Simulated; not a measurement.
# S8Nb4Ga, r2SCAN: a self-consistent calculation at fixed positions

Program: an electronic-structure code (development build), plane waves with its own PAW datasets. The cell is a crystal's, with a point defect. It was generated, and needn't be a real material.

## Input

Lengths are in Å, energies in eV and positions fractional. Keys for the starting density, mixing and convergence are left out.

```yaml
crystal:
  lattice:
    - [-0.002016, 4.931707, 4.895577]
    - [4.876084, 0.047059, 4.846503]
    - [4.991739, 4.998288, -0.068597]
  atoms:
    - { symbol: S, position: [0.013191, 0.016684, 0.979039] }
    - { symbol: Nb, position: [0.596579, 0.624186, 0.604969] }
    - { symbol: Nb, position: [0.19539, 0.591131, 0.619856] }
    - { symbol: Nb, position: [0.583973, 0.597152, 0.20721] }
    - { symbol: Nb, position: [0.639027, 0.204665, 0.592744] }
    - { symbol: S, position: [0.347771, 0.358666, 0.388788] }
    - { symbol: S, position: [0.884289, 0.369855, 0.375392] }
    - { symbol: S, position: [0.35078, 0.38067, 0.901434] }
    - { symbol: Ga, position: [0.380768, 0.901573, 0.334368] }
    - { symbol: S, position: [0.867042, 0.862774, 0.849868] }
    - { symbol: S, position: [0.419402, 0.846329, 0.88547] }
    - { symbol: S, position: [0.879615, 0.840108, 0.399012] }
    - { symbol: S, position: [0.850188, 0.430836, 0.890119] }
kpoints:
  mp_grid: { grid: [3, 3, 3], shift: [0.0, 0.5, 0.5] }
magnetization:
  spin_polarized: false
scf:
  occupations: { method: fermi_dirac, width: 0.0336 }
  lower_state_search: "off"
hamiltonian:
  pseudopotentials: { kind: paw }
  xc: r2scan
basis:
  ecutwfc: 500
```

## Result

- Free energy: -29295.0574 eV per cell, -2253.4660 eV per atom (its zero depends on the PAW datasets)
- Energy extrapolated to zero smearing: -29295.0362 eV per cell
- Valence electrons: 113
- k-points at the start of the run: 14
- Spin: not polarised

Electrons near each atom are the smooth valence density's integral over a sphere (radii in Å: S 1.32, Nb 1.40, Ga 1.40). The spheres may overlap, only waves up to 11 Å⁻¹ are summed, and the values aren't ionic charges.

| Atom | Electrons |
|---|---|
| S 1 | 5.18 |
| Nb 2 | 11.65 |
| Nb 3 | 11.79 |
| Nb 4 | 11.95 |
| Nb 5 | 11.91 |
| S 6 | 5.55 |
| S 7 | 5.97 |
| S 8 | 5.65 |
| Ga 9 | 12.51 |
| S 10 | 5.40 |
| S 11 | 5.42 |
| S 12 | 5.35 |
| S 13 | 5.43 |

Long-wave Fourier components of the smooth valence density, as the integral over the cell of the density times exp(-iG·r), in electrons:

| h k l | d, Å | Re | Im |
|---|---|---|---|
| 0 0 1 | 5.786 | -20.5 | 3.51 |
| 1 0 0 | 5.683 | -21.7 | 4.99 |
| 1 1 1 | 5.679 | -23.9 | -4.57 |
| 0 1 0 | 5.608 | -13.9 | 14.4 |
| 1 0 1 | 4.941 | 8.54 | 6.26 |
| 0 1 1 | 4.933 | 11.2 | -6.74 |
| 1 1 0 | 4.904 | 11.4 | -8.30 |
| 1 1 2 | 3.531 | 11.1 | -1.16 |
| 1 0 -1 | 3.520 | 11.9 | -6.63 |
| 0 1 -1 | 3.487 | 1.01 | 4.13 |
| 2 1 1 | 3.474 | 11.8 | -2.11 |
| 1 -1 0 | 3.451 | -0.64 | 2.70 |
| 1 2 1 | 3.437 | 0.64 | 5.40 |
| 0 1 2 | 3.013 | 1.72 | 7.07 |

This state isn't known to be the ground state.
